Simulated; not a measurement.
# CSH4, PBE: a self-consistent calculation at fixed positions

Program: an electronic-structure code (development build), plane waves with its own PAW datasets. The system is an isolated atom, molecule or cluster in a periodic box.

## Input

Lengths are in Å, energies in eV and positions fractional. Keys for the starting density, mixing and convergence are left out.

```yaml
crystal:
  lattice:
    - [9.7623, 0.0, 0.0]
    - [0.0, 9.709595, 0.0]
    - [0.0, 0.0, 9.54926]
  atoms:
    - { symbol: C, position: [0.44902754, 0.552828226, 0.494075789] }
    - { symbol: S, position: [0.615054503, 0.532417679, 0.406737575] }
    - { symbol: H, position: [0.384945497, 0.612964954, 0.440352623] }
    - { symbol: H, position: [0.476575356, 0.607243086, 0.60646652] }
    - { symbol: H, position: [0.40064685, 0.43862982, 0.528044255] }
    - { symbol: H, position: [0.59429959, 0.387035046, 0.39353348] }
kpoints:
  mp_grid: { grid: [1, 1, 1], shift: [0.0, 0.0, 0.0] }
magnetization:
  spin_polarized: false
scf:
  occupations: { method: fermi_dirac }
  lower_state_search: "off"
hamiltonian:
  pseudopotentials: { kind: paw }
  xc: pbe
basis:
  ecutwfc: 420
```

## Result

- Free energy: -1216.3571 eV per cell, -202.7262 eV per atom (its zero depends on the PAW datasets)
- Energy extrapolated to zero smearing: -1216.3571 eV per cell
- Valence electrons: 14
- k-points at the start of the run: 1
- Spin: not polarised

Electrons near each atom are the smooth valence density's integral over a sphere (radii in Å: C 1.06, S 1.32, H 0.66). The spheres may overlap, only waves up to 11 Å⁻¹ are summed, and the values aren't ionic charges.

| Atom | Electrons |
|---|---|
| C 1 | 4.30 |
| S 2 | 5.54 |
| H 3 | 1.00 |
| H 4 | 0.73 |
| H 5 | 0.71 |
| H 6 | 0.69 |

Long-wave Fourier components of the smooth valence density, as its integral over the cell times exp(-iG·r), in electrons:

| h k l | d, Å | Re | Im |
|---|---|---|---|
| 1 0 0 | 9.762 | -10.9 | 1.79 |
| 0 1 0 | 9.710 | -12.2 | 2.65 |
| 0 0 1 | 9.549 | -11.6 | -3.39 |
| 1 1 0 | 6.884 | 9.74 | -3.83 |
| 1 -1 0 | 6.884 | 9.24 | 0.50 |
| 1 0 1 | 6.826 | 11.3 | 1.36 |
| 1 0 -1 | 6.826 | 7.07 | -3.27 |
| 0 1 1 | 6.808 | 10.4 | 0.76 |
| 0 1 -1 | 6.808 | 9.91 | -5.26 |
| 1 1 1 | 5.584 | -10.2 | 0.79 |
| 1 1 -1 | 5.584 | -6.34 | 4.76 |
| 1 -1 1 | 5.584 | -9.49 | -3.08 |
| 1 -1 -1 | 5.584 | -5.88 | 1.21 |
| 2 0 0 | 4.881 | 4.56 | -1.34 |

This state isn't known to be the ground state.
